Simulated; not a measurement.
# Se4Cu2O10, a composed functional +U: a self-consistent calculation at fixed positions

Program: an electronic-structure code (development build), plane waves with its own PAW datasets. The cell matches entry 2211417 of the Crystallography Open Database, at 1.008 times its volume per atom.

## Input

Lengths are in Å, energies in eV and positions fractional. Keys for the starting density, mixing and convergence are left out.

```yaml
crystal:
  lattice:
    - [6.20906303, 2.44108825, 0.0]
    - [6.20906303, -2.44108825, 0.0]
    - [2.99519157, 0.0, -7.43091544]
  atoms:
    - { symbol: Se, position: [0.2044, 0.0754, 0.17017] }
    - { symbol: Se, position: [0.9246, 0.7956, 0.32983] }
    - { symbol: Se, position: [0.7956, 0.9246, 0.82983] }
    - { symbol: Se, position: [0.0754, 0.2044, 0.67017] }
    - { symbol: Cu, position: [0.5, 0.5, 0.5], spin: 1.0 }
    - { symbol: Cu, position: [0.5, 0.5, 0.0], spin: 1.0 }
    - { symbol: O, position: [0.882, 0.118, 0.25] }
    - { symbol: O, position: [0.118, 0.882, 0.75] }
    - { symbol: O, position: [0.4009, 0.8503, 0.3407] }
    - { symbol: O, position: [0.1497, 0.5991, 0.1593] }
    - { symbol: O, position: [0.5991, 0.1497, 0.6593] }
    - { symbol: O, position: [0.8503, 0.4009, 0.8407] }
    - { symbol: O, position: [0.3987, 0.8537, 0.0126] }
    - { symbol: O, position: [0.1463, 0.6013, 0.4874] }
    - { symbol: O, position: [0.6013, 0.1463, 0.9874] }
    - { symbol: O, position: [0.8537, 0.3987, 0.5126] }
kpoints:
  mp_grid: { grid: [4, 4, 3], shift: [0.0, 0.0, 0.0] }
magnetization:
  spin_polarized: true
scf:
  occupations: { method: fermi_dirac }
  lower_state_search: full
hamiltonian:
  pseudopotentials: { kind: paw }
  xc:
    exchange: { pbe: { weight: 1.0, kappa: 1.181, mu: 0.1699 } }
    correlation: { lda: 1.0 }
  hubbard:
    projectors: all-electron-ortho-atomic
    sites: [{ species: Cu, l: d, u_eff: 6.25 }]
basis:
  ecutwfc: 420
```

## Result

- Free energy: -40916.1025 eV per cell, -2557.2564 eV per atom (its zero depends on the PAW datasets)
- Energy extrapolated to zero smearing: -40916.1024 eV per cell
- Valence electrons: 162
- k-points at the start of the run: 26 (the crystal's symmetry wasn't imposed)
- Spin: collinear
- Total spin moment of the cell: about 0.0 μB

Electrons near each atom are the smooth valence density's integral over a sphere (radii in Å: Se 1.40, Cu 1.40, O 0.95). The spheres may overlap, only waves up to 11 Å⁻¹ are summed, and the values aren't ionic charges. The spin moments are the program's own, from other spheres that don't overlap.

| Atom | Electrons | Spin moment, μB |
|---|---|---|
| Se 1 | 16.55 | 0.00 |
| Se 2 | 16.55 | 0.00 |
| Se 3 | 16.55 | 0.00 |
| Se 4 | 16.55 | 0.00 |
| Cu 5 | 18.85 | -0.62 |
| Cu 6 | 18.85 | 0.62 |
| O 7 | 5.76 | 0.00 |
| O 8 | 5.76 | 0.00 |
| O 9 | 5.81 | -0.05 |
| O 10 | 5.81 | 0.05 |
| O 11 | 5.81 | -0.05 |
| O 12 | 5.81 | 0.05 |
| O 13 | 5.81 | 0.05 |
| O 14 | 5.81 | -0.05 |
| O 15 | 5.81 | 0.05 |
| O 16 | 5.81 | -0.05 |

Long-wave Fourier components of the smooth valence density, as its integral over the cell times exp(-iG·r), in electrons:

| h k l | d, Å | Re | Im |
|---|---|---|---|
| 1 1 0 | 5.759 | 34.8 | 0.00 |
| 0 1 0 | 4.495 | 0.49 | 0.00 |
| 1 0 0 | 4.495 | 0.49 | 0.00 |
| 0 1 1 | 4.122 | 31.1 | 0.00 |
| 1 0 1 | 4.122 | -31.1 | 0.00 |
| 1 1 2 | 3.845 | 1.52 | 0.00 |
| 0 0 2 | 3.716 | 7.30 | 0.00 |
| 0 1 -1 | 3.619 | -3.10 | 0.00 |
| 1 0 -1 | 3.619 | 3.10 | 0.00 |
| 1 2 1 | 3.136 | -21.6 | 0.00 |
| 2 1 1 | 3.136 | 21.6 | 0.00 |
| 0 1 2 | 3.094 | -77.8 | 0.00 |
| 1 0 2 | 3.094 | -77.8 | 0.00 |
| 1 2 0 | 3.018 | -52.9 | 0.00 |

This state isn't known to be the ground state.
